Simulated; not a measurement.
# AuF5CuLu2Zn2, PBE: a self-consistent calculation at fixed positions

Program: an electronic-structure code (development build), plane waves with its own PAW datasets. The cell is a stack of two films. It was generated, and needn't be a real material.

## Input

Lengths are in Å, energies in eV and positions fractional. Keys for the starting density, mixing and convergence are left out.

```yaml
crystal:
  lattice:
    - [5.07569, 0.334323, 0.05291]
    - [-0.502314, -3.640177, -0.008063]
    - [0.106601, 0.015357, 9.945758]
  atoms:
    - { symbol: Au, position: [0.549598, 0.723033, 0.289951] }
    - { symbol: F, position: [0.688442, 0.427956, 0.439179] }
    - { symbol: F, position: [0.409695, 0.031495, 0.170623] }
    - { symbol: F, position: [0.050422, 0.428111, 0.048347] }
    - { symbol: F, position: [0.252596, 0.558495, 0.372132] }
    - { symbol: F, position: [0.86679, 0.866321, 0.236829] }
    - { symbol: Cu, position: [0.071422, 0.941807, 0.033331] }
    - { symbol: Lu, position: [0.958541, 0.294397, 0.642316] }
    - { symbol: Lu, position: [0.441986, 0.254589, 0.861367] }
    - { symbol: Zn, position: [0.419561, 0.780095, 0.648381] }
    - { symbol: Zn, position: [0.949454, 0.752057, 0.846492] }
kpoints:
  mp_grid: { grid: [4, 5, 2], shift: [0.5, 0.5, 0.0] }
magnetization:
  spin_polarized: false
scf:
  occupations: { method: fermi_dirac }
  lower_state_search: "off"
hamiltonian:
  pseudopotentials: { kind: paw }
  xc: pbe
basis:
  ecutwfc: 420
```

## Result

- Free energy: -59910.8384 eV per cell, -5446.4399 eV per atom (its zero depends on the PAW datasets)
- Energy extrapolated to zero smearing: -59910.7778 eV per cell
- Valence electrons: 147
- k-points at the start of the run: 20
- Spin: not polarised

Electrons near each atom are the smooth valence density's integral over a sphere (radii in Å: Au 1.40, F 0.96, Cu 1.40, Lu 1.40, Zn 1.40). The spheres may overlap, only waves up to 11 Å⁻¹ are summed, and the values aren't ionic charges.

| Atom | Electrons |
|---|---|
| Au 1 | 19.54 |
| F 2 | 6.66 |
| F 3 | 6.74 |
| F 4 | 6.75 |
| F 5 | 6.92 |
| F 6 | 6.99 |
| Cu 7 | 19.35 |
| Lu 8 | 22.88 |
| Lu 9 | 22.90 |
| Zn 10 | 11.27 |
| Zn 11 | 11.77 |

Long-wave Fourier components of the smooth valence density, as its integral over the cell times exp(-iG·r), in electrons:

| h k l | d, Å | Re | Im |
|---|---|---|---|
| 0 0 1 | 9.944 | 12.9 | 12.0 |
| 1 0 0 | 4.981 | 4.52 | -7.69 |
| 0 0 2 | 4.972 | -13.5 | 1.49 |
| 1 0 1 | 4.491 | 14.5 | -3.84 |
| 1 0 -1 | 4.418 | 5.50 | -27.2 |
| 0 1 0 | 3.599 | 2.06 | 0.09 |
| 1 0 2 | 3.556 | 22.6 | -41.1 |
| 1 0 -2 | 3.483 | 24.7 | 22.3 |
| 0 1 -1 | 3.385 | -6.45 | 4.83 |
| 0 1 1 | 3.383 | 52.5 | -5.42 |
| 0 0 3 | 3.315 | 19.5 | 14.8 |
| 1 -1 0 | 3.244 | 6.03 | -3.21 |
| 1 -1 1 | 3.097 | 29.3 | -48.6 |
| 1 -1 -1 | 3.071 | 10.2 | -27.2 |

This state isn't known to be the ground state.
